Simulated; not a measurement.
# AuCrS2, HSE06: a self-consistent calculation at fixed positions

Program: an electronic-structure code (development build), plane waves with its own PAW datasets. The cell matches entry 1510099 of the Crystallography Open Database, at 1.030 times its volume per atom.

## Input

Lengths are in Å, energies in eV and positions fractional. Keys for the starting density, mixing and convergence are left out.

```yaml
crystal:
  lattice:
    - [1.75825619, 1.01512623, 7.22461879]
    - [-1.75825619, 1.01512623, 7.22461879]
    - [0.0, -2.03026256, 7.22461879]
  atoms:
    - { symbol: Au, position: [0.8327, 0.8328, 0.8327], spin: 0.0 }
    - { symbol: Cr, position: [0.3333, 0.3333, 0.3333], spin: 3.0 }
    - { symbol: S, position: [0.9403, 0.9404, 0.9403], spin: 0.0 }
    - { symbol: S, position: [0.7253, 0.7254, 0.7253], spin: 0.0 }
kpoints:
  mp_grid: { grid: [6, 6, 6], shift: [0, 0, 0] }
magnetization:
  spin_polarized: true
scf:
  occupations: { method: fermi_dirac }
hamiltonian:
  pseudopotentials: { kind: paw }
  xc: hse06
basis:
  ecutwfc: 420
```

## Result

- Free energy: -18336.9881 eV per cell, -4584.2470 eV per atom (its zero depends on the PAW datasets)
- Energy extrapolated to zero smearing: -18336.9881 eV per cell
- Valence electrons: 45
- k-points at the start of the run: 68
- Spin: collinear
- Total spin moment of the cell: about 3.0 μB

Electrons near each atom are the smooth valence density's integral over a sphere (radii in Å: Au 1.40, Cr 1.40, S 1.32). The spheres may overlap, only waves up to 11 Å⁻¹ are summed, and the values aren't ionic charges. The spin moments are the program's own, from other spheres that don't overlap.

| Atom | Electrons | Spin moment, μB |
|---|---|---|
| Au 1 | 17.87 | -0.01 |
| Cr 2 | 13.41 | 2.82 |
| S 3 | 5.55 | -0.08 |
| S 4 | 5.56 | -0.08 |

Long-wave Fourier components of the smooth valence density, as its integral over the cell times exp(-iG·r), in electrons:

| h k l | d, Å | Re | Im |
|---|---|---|---|
| 1 1 1 | 7.225 | 0.06 | -0.14 |
| 2 2 2 | 3.612 | 19.7 | 0.24 |
| 0 0 1 | 3.016 | 3.20 | 5.67 |
| 1 0 0 | 3.016 | 3.20 | 5.67 |
| 0 1 0 | 3.016 | 3.21 | 5.66 |
| 1 0 1 | 2.932 | -10.9 | 18.8 |
| 0 1 1 | 2.932 | -10.9 | 18.8 |
| 1 1 0 | 2.932 | -10.9 | 18.8 |
| 1 1 2 | 2.655 | -7.50 | -13.2 |
| 2 1 1 | 2.655 | -7.50 | -13.2 |
| 1 2 1 | 2.655 | -7.51 | -13.2 |
| 2 1 2 | 2.492 | -0.81 | 1.65 |
| 1 2 2 | 2.492 | -0.81 | 1.64 |
| 2 2 1 | 2.492 | -0.81 | 1.64 |

This state isn't known to be the ground state. A hybrid can settle in a wrong state on a partly filled d or f shell, so these values are doubtful.
